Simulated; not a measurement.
# AgLa, HSE06: a self-consistent calculation at fixed positions

Program: an electronic-structure code (development build), plane waves with its own PAW datasets. The cell is a known structure type with other elements put in, then strained and with its atoms displaced. It was generated, and needn't be a real material.

## Input

Lengths are in Å, energies in eV and positions fractional. Keys for the starting density, mixing and convergence are left out.

```yaml
crystal:
  lattice:
    - [3.781797, 0.01068, 0.012732]
    - [0.01068, 3.816504, 0.032321]
    - [0.012883, 0.032705, 3.891371]
  atoms:
    - { symbol: Ag, position: [0.982995, 0.918933, 0.925799] }
    - { symbol: La, position: [0.549785, 0.486238, 0.490702] }
kpoints:
  mp_grid: { grid: [3, 3, 3], shift: [0, 0, 0] }
magnetization:
  spin_polarized: false
scf:
  occupations: { method: fermi_dirac }
hamiltonian:
  pseudopotentials: { kind: paw }
  xc: hse06
basis:
  ecutwfc: 420
```

## Result

The hybrid ran on the mesh above. Its free energy and density were then corrected to a 5×5×5 mesh, by adding the change that a PBE run showed between the two meshes.

- Free energy: -13848.6318 eV per cell, -6924.3159 eV per atom (its zero depends on the PAW datasets)
- Valence electrons: 30
- k-points at the start of the run: 14
- Spin: not polarised

Electrons near each atom are the smooth valence density's integral over a sphere (radii in Å: Ag 1.40, La 1.40). The spheres may overlap, only waves up to 11 Å⁻¹ are summed, and the values aren't ionic charges.

| Atom | Electrons |
|---|---|
| Ag 1 | 18.14 |
| La 2 | 8.16 |

Long-wave Fourier components of the smooth valence density, as its integral over the cell times exp(-iG·r), in electrons:

| h k l | d, Å | Re | Im |
|---|---|---|---|
| 0 0 1 | 3.891 | 7.55 | 6.34 |
| 0 1 0 | 3.816 | 7.28 | 6.70 |
| 1 0 0 | 3.782 | 9.31 | 3.27 |
| 0 1 1 | 2.748 | 9.89 | 10.2 |
| 1 0 1 | 2.721 | 13.0 | 5.52 |
| 1 0 -1 | 2.703 | 13.9 | -5.26 |
| 0 1 -1 | 2.702 | 14.8 | 0.59 |
| 1 1 0 | 2.694 | 12.5 | 5.99 |
| 1 -1 0 | 2.679 | 13.5 | -5.75 |
| 1 1 1 | 2.232 | 2.30 | 8.76 |
| 1 -1 -1 | 2.214 | 4.21 | -6.27 |
| 1 -1 1 | 2.199 | 7.40 | 1.28 |
| 1 1 -1 | 2.198 | 7.27 | 1.98 |
| 0 0 2 | 1.945 | 5.96 | 6.60 |

This state isn't known to be the ground state.
